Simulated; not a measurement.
# Cl8Sn4, LDA: a self-consistent calculation at fixed positions

Program: an electronic-structure code (development build), plane waves with its own PAW datasets. The cell is a slab in vacuum. It was generated, and needn't be a real material.

## Input

Lengths are in Å, energies in eV and positions fractional. Keys for the starting density, mixing and convergence are left out.

```yaml
crystal:
  lattice:
    - [9.454274, 0.0, 0.0]
    - [-0.018093, -7.893935, 0.0]
    - [0.0, 0.0, 17.271117]
  atoms:
    - { symbol: Cl, position: [0.838408, 0.012882, 0.195856] }
    - { symbol: Cl, position: [0.149623, 0.972647, 0.066239] }
    - { symbol: Cl, position: [0.649116, 0.519702, 0.195497] }
    - { symbol: Cl, position: [0.345384, 0.484638, 0.062958] }
    - { symbol: Cl, position: [0.076606, 0.639975, 0.194471] }
    - { symbol: Cl, position: [0.919548, 0.350699, 0.067133] }
    - { symbol: Cl, position: [0.423143, 0.142021, 0.195579] }
    - { symbol: Cl, position: [0.575894, 0.848853, 0.065514] }
    - { symbol: Sn, position: [0.075683, 0.224495, 0.190683] }
    - { symbol: Sn, position: [0.924785, 0.771746, 0.06299] }
    - { symbol: Sn, position: [0.421698, 0.727602, 0.190629] }
    - { symbol: Sn, position: [0.573643, 0.271379, 0.062778] }
kpoints:
  mp_grid: { grid: [2, 3, 1], shift: [0.0, 0.0, 0.0] }
magnetization:
  spin_polarized: false
scf:
  occupations: { method: fermi_dirac }
  lower_state_search: "off"
hamiltonian:
  pseudopotentials: { kind: paw }
  xc: lda
basis:
  ecutwfc: 420
```

## Result

- Free energy: -31877.5459 eV per cell, -2656.4622 eV per atom (its zero depends on the PAW datasets)
- Energy extrapolated to zero smearing: -31877.5459 eV per cell
- Valence electrons: 112
- k-points at the start of the run: 4
- Spin: not polarised

Electrons near each atom are the smooth valence density's integral over a sphere (radii in Å: Cl 1.28, Sn 1.40). The spheres may overlap, only waves up to 11 Å⁻¹ are summed, and the values aren't ionic charges.

| Atom | Electrons |
|---|---|
| Cl 1 | 6.08 |
| Cl 2 | 6.11 |
| Cl 3 | 6.09 |
| Cl 4 | 6.09 |
| Cl 5 | 6.08 |
| Cl 6 | 6.09 |
| Cl 7 | 6.08 |
| Cl 8 | 6.09 |
| Sn 9 | 11.82 |
| Sn 10 | 11.83 |
| Sn 11 | 11.85 |
| Sn 12 | 11.81 |

Long-wave Fourier components of the smooth valence density, as its integral over the cell times exp(-iG·r), in electrons:

| h k l | d, Å | Re | Im |
|---|---|---|---|
| 0 0 1 | 17.271 | 69.6 | -72.9 |
| 1 0 0 | 9.454 | -0.32 | -0.10 |
| 0 0 2 | 8.636 | -3.27 | -71.0 |
| 1 0 1 | 8.293 | -3.77 | 3.68 |
| 1 0 -1 | 8.293 | 3.53 | 3.34 |
| 0 1 0 | 7.894 | 0.10 | 0.81 |
| 0 1 1 | 7.180 | 0.33 | 0.36 |
| 0 1 -1 | 7.180 | -0.52 | 0.86 |
| 1 0 2 | 6.376 | 0.00 | 8.99 |
| 1 0 -2 | 6.376 | 0.16 | 9.11 |
| 1 -1 0 | 6.066 | 6.14 | 0.21 |
| 1 1 0 | 6.053 | 6.78 | 0.42 |
| 0 1 2 | 5.826 | 0.15 | 0.09 |
| 0 1 -2 | 5.826 | -0.92 | 0.34 |

This state isn't known to be the ground state.
